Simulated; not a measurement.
# Pb2Br2F2, r2SCAN: a self-consistent calculation at fixed positions

Program: an electronic-structure code (development build), plane waves with its own PAW datasets. The cell is a known structure type with other elements put in, then strained and with its atoms displaced. It was generated, and needn't be a real material.

## Input

Lengths are in Å, energies in eV and positions fractional. Keys for the starting density, mixing and convergence are left out.

```yaml
crystal:
  lattice:
    - [4.109786, -0.007396, -9.0e-05]
    - [-0.007396, 4.116896, -0.00574]
    - [-0.000188, -0.011921, 8.522656]
  atoms:
    - { symbol: Pb, position: [0.275209, 0.224538, 0.163194] }
    - { symbol: Pb, position: [0.750721, 0.774015, 0.852677] }
    - { symbol: Br, position: [0.275829, 0.288112, 0.660222] }
    - { symbol: Br, position: [0.774622, 0.76858, 0.31841] }
    - { symbol: F, position: [0.727298, 0.238271, 0.984428] }
    - { symbol: F, position: [0.224329, 0.747316, 0.011558] }
kpoints:
  mp_grid: { grid: [5, 5, 2], shift: [0.5, 0.0, 0.5] }
magnetization:
  spin_polarized: false
scf:
  occupations: { method: fermi_dirac }
  lower_state_search: "off"
hamiltonian:
  pseudopotentials: { kind: paw }
  xc: r2scan
basis:
  ecutwfc: 500
```

## Result

- Free energy: -31051.7248 eV per cell, -5175.2875 eV per atom (its zero depends on the PAW datasets)
- Energy extrapolated to zero smearing: -31051.7248 eV per cell
- Valence electrons: 56
- k-points at the start of the run: 25
- Spin: not polarised

Electrons near each atom are the smooth valence density's integral over a sphere (radii in Å: Pb 1.40, Br 1.40, F 0.96). The spheres may overlap, only waves up to 11 Å⁻¹ are summed, and the values aren't ionic charges.

| Atom | Electrons |
|---|---|
| Pb 1 | 11.78 |
| Pb 2 | 11.81 |
| Br 3 | 6.06 |
| Br 4 | 6.08 |
| F 5 | 6.76 |
| F 6 | 6.74 |

Long-wave Fourier components of the smooth valence density, as its integral over the cell times exp(-iG·r), in electrons:

| h k l | d, Å | Re | Im |
|---|---|---|---|
| 0 0 1 | 8.523 | 21.6 | -0.88 |
| 0 0 2 | 4.261 | 0.05 | 0.29 |
| 0 1 0 | 4.117 | 2.73 | 0.11 |
| 1 0 0 | 4.110 | -1.38 | 0.13 |
| 0 1 -1 | 3.711 | 8.80 | 2.53 |
| 0 1 1 | 3.703 | -4.48 | -0.13 |
| 1 0 -1 | 3.702 | 8.23 | 1.31 |
| 1 0 1 | 3.702 | -9.22 | 1.22 |
| 0 1 -2 | 2.965 | 15.7 | -0.22 |
| 1 0 -2 | 2.958 | 20.4 | -0.83 |
| 1 0 2 | 2.958 | -19.3 | 2.15 |
| 0 1 2 | 2.957 | -16.5 | 1.71 |
| 1 -1 0 | 2.914 | 8.65 | -2.23 |
| 1 1 0 | 2.903 | -8.77 | 5.00 |

This state isn't known to be the ground state.
